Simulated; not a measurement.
# TiGe, PBEsol with spin-orbit coupling: a self-consistent calculation at fixed positions

Program: an electronic-structure code (development build), plane waves with its own PAW datasets. The cell is a known structure type with other elements put in, then strained and with its atoms displaced. It was generated, and needn't be a real material.

## Input

Lengths are in Å, energies in eV and positions fractional. Keys for the starting density, mixing and convergence are left out.

```yaml
crystal:
  lattice:
    - [-0.008978, 2.684042, 2.689462]
    - [2.638832, 0.007987, 2.672497]
    - [2.653233, 2.681477, -0.006413]
  atoms:
    - { symbol: Ti, position: [0.020844, 0.997621, 0.991994], spin: 1, spin_axis: [0.70335, 0.71084, -0.0017] }
    - { symbol: Ge, position: [0.486219, 0.511305, 0.484514] }
kpoints:
  mp_grid: { grid: [6, 6, 6], shift: [0.0, 0.0, 0.0] }
magnetization:
  noncollinear: true
  spin_orbit: true
scf:
  occupations: { method: fermi_dirac, width: 0.0471 }
hamiltonian:
  pseudopotentials: { kind: paw_fr }
  xc: pbesol
basis:
  ecutwfc: 420
```

## Result

- Free energy: -6728.3913 eV per cell, -3364.1956 eV per atom (its zero depends on the PAW datasets)
- Energy extrapolated to zero smearing: -6728.3883 eV per cell
- Valence electrons: 26
- k-points at the start of the run: 216
- Spin: spinor wavefunctions, with every site's spin moment under 0.01 μB

Electrons near each atom are the smooth valence density's integral over a sphere (radii in Å: Ti 1.40, Ge 1.40). The spheres may overlap, only waves up to 11 Å⁻¹ are summed, and the values aren't ionic charges.

| Atom | Electrons |
|---|---|
| Ti 1 | 10.79 |
| Ge 2 | 13.16 |

Long-wave Fourier components of the smooth valence density, as its integral over the cell times exp(-iG·r), in electrons:

| h k l | d, Å | Re | Im |
|---|---|---|---|
| 1 0 0 | 3.095 | -2.48 | -1.84 |
| 0 0 1 | 3.091 | -2.42 | -0.59 |
| 1 1 1 | 3.081 | -2.41 | -1.61 |
| 0 1 0 | 3.069 | -2.43 | 0.81 |
| 1 1 0 | 2.684 | 15.6 | -0.62 |
| 1 0 1 | 2.679 | 15.4 | 1.12 |
| 0 1 1 | 2.650 | 15.4 | 0.66 |
| 2 1 1 | 1.900 | 11.3 | 0.51 |
| 1 0 -1 | 1.894 | 11.4 | -0.88 |
| 0 1 -1 | 1.892 | 11.3 | -1.33 |
| 1 1 2 | 1.886 | 11.2 | 1.38 |
| 1 -1 0 | 1.882 | 11.2 | 0.44 |
| 1 2 1 | 1.878 | 11.3 | 0.06 |
| 2 1 0 | 1.622 | -2.57 | -1.50 |

This state isn't known to be the ground state.
